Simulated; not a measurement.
# F12Cd2Pt2, r2SCAN: a self-consistent calculation at fixed positions

Program: an electronic-structure code (development build), plane waves with its own PAW datasets. The cell is a slab in vacuum. It was generated, and needn't be a real material.

## Input

Lengths are in Å, energies in eV and positions fractional. Keys for the starting density, mixing and convergence are left out.

```yaml
crystal:
  lattice:
    - [7.658416, 0.0, 0.0]
    - [0.054725, -5.081563, 0.0]
    - [0.0, 0.0, 22.17827666]
  atoms:
    - { symbol: F, position: [0.695485, 0.072062, 0.39729773] }
    - { symbol: F, position: [0.258888, 0.579855, 0.52548049] }
    - { symbol: F, position: [0.386052, 0.090277, 0.48547684] }
    - { symbol: F, position: [0.937706, 0.601781, 0.61674209] }
    - { symbol: F, position: [0.555083, 0.615829, 0.44050155] }
    - { symbol: F, position: [0.099085, 0.120104, 0.56502292] }
    - { symbol: F, position: [0.857149, 0.45806, 0.47222047] }
    - { symbol: F, position: [0.40411, 0.956126, 0.59832218] }
    - { symbol: F, position: [0.16937, 0.41506, 0.38325791] }
    - { symbol: F, position: [0.732203, 0.929112, 0.50923325] }
    - { symbol: F, position: [0.007377, 0.891692, 0.42915486] }
    - { symbol: F, position: [0.564881, 0.408351, 0.55697117] }
    - { symbol: Cd, position: [0.26919, 0.742243, 0.43586005] }
    - { symbol: Cd, position: [0.843776, 0.265415, 0.56136311] }
    - { symbol: Pt, position: [0.780233, 0.748574, 0.43703523] }
    - { symbol: Pt, position: [0.333339, 0.266453, 0.56099349] }
kpoints:
  mp_grid: { grid: [3, 4, 1], shift: [0.0, 0.0, 0.0] }
magnetization:
  spin_polarized: false
scf:
  occupations: { method: fermi_dirac }
  lower_state_search: "off"
hamiltonian:
  pseudopotentials: { kind: paw }
  xc: r2scan
efield:
  axis: 3
  dipole_correction: true
  amplitude: -0.142
basis:
  ecutwfc: 500
```

## Result

- Free energy: -51314.8105 eV per cell, -3207.1757 eV per atom (its zero depends on the PAW datasets)
- Energy extrapolated to zero smearing: -51314.7338 eV per cell
- Valence electrons: 160
- k-points at the start of the run: 7
- Spin: not polarised

Electrons near each atom are the smooth valence density's integral over a sphere (radii in Å: F 0.96, Cd 1.40, Pt 1.40). The spheres may overlap, only waves up to 11 Å⁻¹ are summed, and the values aren't ionic charges.

| Atom | Electrons |
|---|---|
| F 1 | 6.68 |
| F 2 | 6.81 |
| F 3 | 6.67 |
| F 4 | 6.62 |
| F 5 | 6.78 |
| F 6 | 6.75 |
| F 7 | 6.88 |
| F 8 | 6.75 |
| F 9 | 6.62 |
| F 10 | 6.71 |
| F 11 | 6.77 |
| F 12 | 6.74 |
| Cd 13 | 18.55 |
| Cd 14 | 18.55 |
| Pt 15 | 17.86 |
| Pt 16 | 17.54 |

Long-wave Fourier components of the smooth valence density, as its integral over the cell times exp(-iG·r), in electrons:

| h k l | d, Å | Re | Im |
|---|---|---|---|
| 0 0 1 | 22.178 | -144 | -1.31 |
| 0 0 2 | 11.089 | 103 | 1.98 |
| 1 0 0 | 7.658 | 2.51 | -0.45 |
| 0 0 3 | 7.393 | -49.0 | -1.65 |
| 1 0 1 | 7.239 | 0.29 | -0.27 |
| 1 0 -1 | 7.239 | -2.14 | 0.22 |
| 1 0 2 | 6.301 | -5.82 | 1.94 |
| 1 0 -2 | 6.301 | 0.05 | 0.42 |
| 0 0 4 | 5.545 | -1.17 | 0.43 |
| 1 0 3 | 5.319 | 11.7 | -3.89 |
| 1 0 -3 | 5.319 | 1.62 | -0.87 |
| 0 1 0 | 5.082 | -4.10 | 0.78 |
| 0 1 1 | 4.953 | 24.1 | -1.44 |
| 0 1 -1 | 4.953 | -17.4 | 0.28 |

This state isn't known to be the ground state.
